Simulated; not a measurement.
# Co2Nb2S8, BLYP: a self-consistent calculation at fixed positions

Program: an electronic-structure code (development build), plane waves with its own PAW datasets. The cell is a known structure type with other elements put in, at an estimated volume. It was generated, and needn't be a real material.

## Input

Lengths are in Å, energies in eV and positions fractional. Keys for the starting density, mixing and convergence are left out.

```yaml
crystal:
  lattice:
    - [0.0, 4.65900764, 0.0]
    - [7.6031638, -2.32950332, 0.0]
    - [2.45400281, 0.0, -7.73599012]
  atoms:
    - { symbol: Co, position: [0.1947, 0.3894, 0.2012] }
    - { symbol: Co, position: [0.8053, 0.6106, 0.7988] }
    - { symbol: Nb, position: [0.1023, 0.2046, 0.7709] }
    - { symbol: Nb, position: [0.8977, 0.7954, 0.2291] }
    - { symbol: S, position: [0.262, 0.524, 0.854] }
    - { symbol: S, position: [0.738, 0.476, 0.146] }
    - { symbol: S, position: [0.362, 0.724, 0.201] }
    - { symbol: S, position: [0.638, 0.276, 0.799] }
    - { symbol: S, position: [0.058, 0.116, 0.131] }
    - { symbol: S, position: [0.942, 0.884, 0.869] }
    - { symbol: S, position: [0.135, 0.27, 0.489] }
    - { symbol: S, position: [0.865, 0.73, 0.511] }
kpoints:
  mp_grid: { grid: [4, 3, 3], shift: [0.0, 0.5, 0.5] }
magnetization:
  spin_polarized: false
scf:
  occupations: { method: gaussian, width: 0.0102 }
  lower_state_search: "off"
hamiltonian:
  pseudopotentials: { kind: paw }
  xc: blyp
basis:
  ecutwfc: 420
```

## Result

- Free energy: -26657.4038 eV per cell, -2221.4503 eV per atom (its zero depends on the PAW datasets)
- Energy extrapolated to zero smearing: -26657.4033 eV per cell
- Valence electrons: 108
- k-points at the start of the run: 19
- Spin: not polarised

Electrons near each atom are the smooth valence density's integral over a sphere (radii in Å: Co 1.39, Nb 1.40, S 1.32). The spheres may overlap, only waves up to 11 Å⁻¹ are summed, and the values aren't ionic charges.

| Atom | Electrons |
|---|---|
| Co 1 | 16.57 |
| Co 2 | 16.57 |
| Nb 3 | 11.50 |
| Nb 4 | 11.50 |
| S 5 | 5.22 |
| S 6 | 5.22 |
| S 7 | 5.41 |
| S 8 | 5.41 |
| S 9 | 5.37 |
| S 10 | 5.37 |
| S 11 | 5.43 |
| S 12 | 5.43 |

Long-wave Fourier components of the smooth valence density, as its integral over the cell times exp(-iG·r), in electrons:

| h k l | d, Å | Re | Im |
|---|---|---|---|
| 0 0 1 | 7.736 | 18.9 | 0.00 |
| 0 1 0 | 7.247 | -23.6 | 0.00 |
| 0 1 1 | 6.329 | -2.41 | 0.00 |
| 0 1 -1 | 4.636 | -8.59 | 0.00 |
| 1 0 0 | 4.436 | 31.7 | 0.00 |
| 1 -1 0 | 4.436 | 31.7 | 0.00 |
| 1 0 1 | 4.011 | -14.2 | 0.00 |
| 1 -1 -1 | 4.011 | -14.2 | 0.00 |
| 0 1 2 | 3.943 | 7.48 | 0.00 |
| 0 0 2 | 3.868 | -40.1 | 0.00 |
| 0 2 1 | 3.745 | 38.2 | 0.00 |
| 1 0 -1 | 3.703 | 19.2 | 0.00 |
| 1 -1 1 | 3.703 | 19.2 | 0.00 |
| 0 2 0 | 3.624 | -14.4 | 0.00 |

This state isn't known to be the ground state.
